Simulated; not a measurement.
# Se7Lu4Cd2, PBE: a self-consistent calculation at fixed positions

Program: an electronic-structure code (development build), plane waves with its own PAW datasets. The cell is a crystal's, with a point defect. It was generated, and needn't be a real material.

## Input

Lengths are in Å, energies in eV and positions fractional. Keys for the starting density, mixing and convergence are left out.

```yaml
crystal:
  lattice:
    - [0.053512, 5.75087, 5.811575]
    - [5.359031, 0.272754, 5.592333]
    - [5.566812, 5.73941, 0.064973]
  atoms:
    - { symbol: Se, position: [0.386292, 0.371004, 0.377431] }
    - { symbol: Se, position: [0.387793, 0.862774, 0.869808] }
    - { symbol: Se, position: [0.381213, 0.36612, 0.880722] }
    - { symbol: Se, position: [0.873554, 0.375116, 0.375275] }
    - { symbol: Se, position: [0.88068, 0.857057, 0.883616] }
    - { symbol: Se, position: [0.382903, 0.873021, 0.363996] }
    - { symbol: Se, position: [0.874115, 0.863104, 0.361733] }
    - { symbol: Lu, position: [0.630862, 0.62268, 0.618249] }
    - { symbol: Lu, position: [0.126748, 0.634821, 0.615173] }
    - { symbol: Lu, position: [0.626373, 0.627716, 0.125415] }
    - { symbol: Lu, position: [0.6211, 0.129585, 0.629922] }
    - { symbol: Cd, position: [0.997801, 0.988224, 0.99461] }
    - { symbol: Cd, position: [0.251687, 0.241015, 0.249241] }
kpoints:
  mp_grid: { grid: [3, 3, 3], shift: [0.5, 0.5, 0.0] }
magnetization:
  spin_polarized: false
scf:
  occupations: { method: gaussian, width: 0.0397 }
  lower_state_search: "off"
hamiltonian:
  pseudopotentials: { kind: paw }
  xc: pbe
total_charge: -1
basis:
  ecutwfc: 420
```

## Result

- Free energy: -113725.0405 eV per cell, -8748.0800 eV per atom (its zero depends on the PAW datasets)
- Energy extrapolated to zero smearing: -113725.0374 eV per cell
- Valence electrons: 253
- k-points at the start of the run: 14
- Spin: not polarised

Electrons near each atom are the smooth valence density's integral over a sphere (radii in Å: Se 1.40, Lu 1.40, Cd 1.40). The spheres may overlap, only waves up to 11 Å⁻¹ are summed, and the values aren't ionic charges.

| Atom | Electrons |
|---|---|
| Se 1 | 15.23 |
| Se 2 | 15.23 |
| Se 3 | 15.28 |
| Se 4 | 15.29 |
| Se 5 | 15.33 |
| Se 6 | 15.43 |
| Se 7 | 15.26 |
| Lu 8 | 22.92 |
| Lu 9 | 22.87 |
| Lu 10 | 22.92 |
| Lu 11 | 22.93 |
| Cd 12 | 18.99 |
| Cd 13 | 19.17 |

Long-wave Fourier components of the smooth valence density, as its integral over the cell times exp(-iG·r), in electrons:

| h k l | d, Å | Re | Im |
|---|---|---|---|
| 1 1 1 | 6.575 | -25.9 | 1.14 |
| 1 0 0 | 6.488 | -26.3 | 6.33 |
| 0 0 1 | 6.484 | -23.2 | 0.99 |
| 0 1 0 | 6.162 | -4.06 | 27.6 |
| 1 1 0 | 5.662 | -1.69 | 14.8 |
| 1 0 1 | 5.598 | 0.97 | -13.2 |
| 0 1 1 | 5.430 | 4.13 | 14.9 |
| 2 1 1 | 4.088 | 18.6 | 6.11 |
| 1 1 2 | 3.995 | 18.8 | 3.48 |
| 1 0 -1 | 3.978 | 18.6 | 0.85 |
| 0 1 -1 | 3.883 | 43.1 | 1.50 |
| 1 2 1 | 3.862 | 42.6 | 5.89 |
| 1 -1 0 | 3.807 | 42.9 | -7.20 |
| 2 1 0 | 3.459 | 33.7 | 47.1 |

This state isn't known to be the ground state.
